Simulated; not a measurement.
# NiCr2Se4, PBE: a self-consistent calculation at fixed positions

Program: an electronic-structure code (development build), plane waves with its own PAW datasets. The cell is a known structure type with other elements put in, at an estimated volume. It was generated, and needn't be a real material.

## Input

Lengths are in Å, energies in eV and positions fractional. Keys for the starting density, mixing and convergence are left out.

```yaml
crystal:
  lattice:
    - [0.0, 3.572929, 0.0]
    - [6.205614, 0.0, 0.0]
    - [-2.996173, 1.786465, -5.818087]
  atoms:
    - { symbol: Ni, position: [0.5, 0.5, 0.0] }
    - { symbol: Cr, position: [0.242, 0.7673, 0.516] }
    - { symbol: Cr, position: [0.758, 0.2327, 0.484] }
    - { symbol: Se, position: [0.87, 0.478, 0.26] }
    - { symbol: Se, position: [0.13, 0.522, 0.74] }
    - { symbol: Se, position: [0.381, 0.942, 0.238] }
    - { symbol: Se, position: [0.619, 0.058, 0.762] }
kpoints:
  mp_grid: { grid: [5, 3, 3], shift: [0.0, 0.0, 0.0] }
magnetization:
  spin_polarized: false
scf:
  occupations: { method: fermi_dirac }
  lower_state_search: "off"
hamiltonian:
  pseudopotentials: { kind: paw }
  xc: pbe
basis:
  ecutwfc: 420
```

## Result

- Free energy: -34472.7696 eV per cell, -4924.6814 eV per atom (its zero depends on the PAW datasets)
- Energy extrapolated to zero smearing: -34472.5745 eV per cell
- Valence electrons: 110
- k-points at the start of the run: 23
- Spin: not polarised

Electrons near each atom are the smooth valence density's integral over a sphere (radii in Å: Ni 1.38, Cr 1.40, Se 1.40). The spheres may overlap, only waves up to 11 Å⁻¹ are summed, and the values aren't ionic charges.

| Atom | Electrons |
|---|---|
| Ni 1 | 17.67 |
| Cr 2 | 13.38 |
| Cr 3 | 13.38 |
| Se 4 | 15.11 |
| Se 5 | 15.11 |
| Se 6 | 15.08 |
| Se 7 | 15.08 |

Long-wave Fourier components of the smooth valence density, as its integral over the cell times exp(-iG·r), in electrons:

| h k l | d, Å | Re | Im |
|---|---|---|---|
| 0 0 1 | 5.818 | -7.67 | 0.00 |
| 0 1 0 | 5.517 | -15.2 | 0.00 |
| 0 1 -1 | 5.434 | -18.9 | 0.00 |
| 1 0 0 | 3.416 | -14.5 | 0.00 |
| 1 0 1 | 3.416 | -14.5 | 0.00 |
| 0 1 1 | 3.316 | -10.2 | 0.00 |
| 0 1 -2 | 3.262 | -16.1 | 0.00 |
| 0 2 -1 | 3.102 | 11.9 | 0.00 |
| 1 1 0 | 3.096 | 10.3 | 0.00 |
| 1 -1 1 | 3.096 | 10.3 | 0.00 |
| 0 0 2 | 2.909 | -10.8 | 0.00 |
| 0 2 0 | 2.759 | 30.9 | 0.00 |
| 1 -1 0 | 2.744 | -39.1 | 0.00 |
| 1 1 1 | 2.744 | -39.1 | 0.00 |

This state isn't known to be the ground state.
